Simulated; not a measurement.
# TbO2, PBEsol +U with spin-orbit coupling: a self-consistent calculation at fixed positions

Program: an electronic-structure code (development build), plane waves with its own PAW datasets. The cell is a known structure type with other elements put in, at an estimated volume. It was generated, and needn't be a real material.

## Input

Lengths are in Å, energies in eV and positions fractional. Keys for the starting density, mixing and convergence are left out.

```yaml
crystal:
  lattice:
    - [0.0, 2.58087436, 2.58087436]
    - [2.58087436, 0.0, 2.58087436]
    - [2.58087436, 2.58087436, 0.0]
  atoms:
    - { symbol: Tb, position: [0.0, 0.0, 0.0] }
    - { symbol: O, position: [0.25, 0.25, 0.25] }
    - { symbol: O, position: [0.75, 0.75, 0.75] }
kpoints:
  mp_grid: { grid: [6, 6, 6], shift: [0.0, 0.0, 0.0] }
magnetization:
  noncollinear: true
  spin_orbit: true
scf:
  occupations: { method: gaussian, width: 0.0166 }
hamiltonian:
  pseudopotentials: { kind: paw_fr }
  xc: pbesol
  hubbard:
    projectors: all-electron-ortho-atomic
    sites: [{ species: Tb, l: f, u: 3.71, j: 0.76 }]
basis:
  ecutwfc: 420
```

## Result

- Free energy: -10969.3900 eV per cell, -3656.4633 eV per atom (its zero depends on the PAW datasets)
- Energy extrapolated to zero smearing: -10969.3894 eV per cell
- Valence electrons: 31
- k-points at the start of the run: 112 (the crystal's symmetry wasn't imposed)
- Spin: spinor wavefunctions, with every site's spin moment under 0.01 μB

Electrons near each atom are the smooth valence density's integral over a sphere (radii in Å: Tb 1.40, O 0.95). The spheres may overlap, only waves up to 11 Å⁻¹ are summed, and the values aren't ionic charges.

| Atom | Electrons |
|---|---|
| Tb 1 | 17.17 |
| O 2 | 5.69 |
| O 3 | 5.69 |

Eigenvalues of the Hubbard occupation matrices (spin and orbital together):

- Tb 1 4f: 0.03 0.03 0.03 0.03 0.05 0.05 0.90 0.90 0.99 0.99 1.00 1.00 1.00 1.00

Long-wave Fourier components of the smooth valence density, as its integral over the cell times exp(-iG·r), in electrons:

| h k l | d, Å | Re | Im |
|---|---|---|---|
| 0 0 1 | 2.980 | 11.5 | 0.00 |
| 0 1 0 | 2.980 | 11.5 | 0.00 |
| 1 0 0 | 2.980 | 11.5 | 0.00 |
| 1 1 1 | 2.980 | 11.5 | 0.00 |
| 0 1 1 | 2.581 | 2.07 | 0.00 |
| 1 0 1 | 2.581 | 2.07 | 0.00 |
| 1 1 0 | 2.581 | 2.07 | 0.00 |
| 0 1 -1 | 1.825 | 11.8 | 0.00 |
| 1 0 -1 | 1.825 | 11.8 | 0.00 |
| 1 1 2 | 1.825 | 11.9 | 0.00 |
| 1 2 1 | 1.825 | 11.9 | 0.00 |
| 1 -1 0 | 1.825 | 11.8 | 0.00 |
| 2 1 1 | 1.825 | 11.9 | 0.00 |
| 0 1 2 | 1.556 | 4.90 | 0.00 |

A later search on this cell and these settings reached a state 1238 meV per atom lower, so the state above isn't the ground state. An open f shell has many self-consistent states, and a run often ends in a higher one.
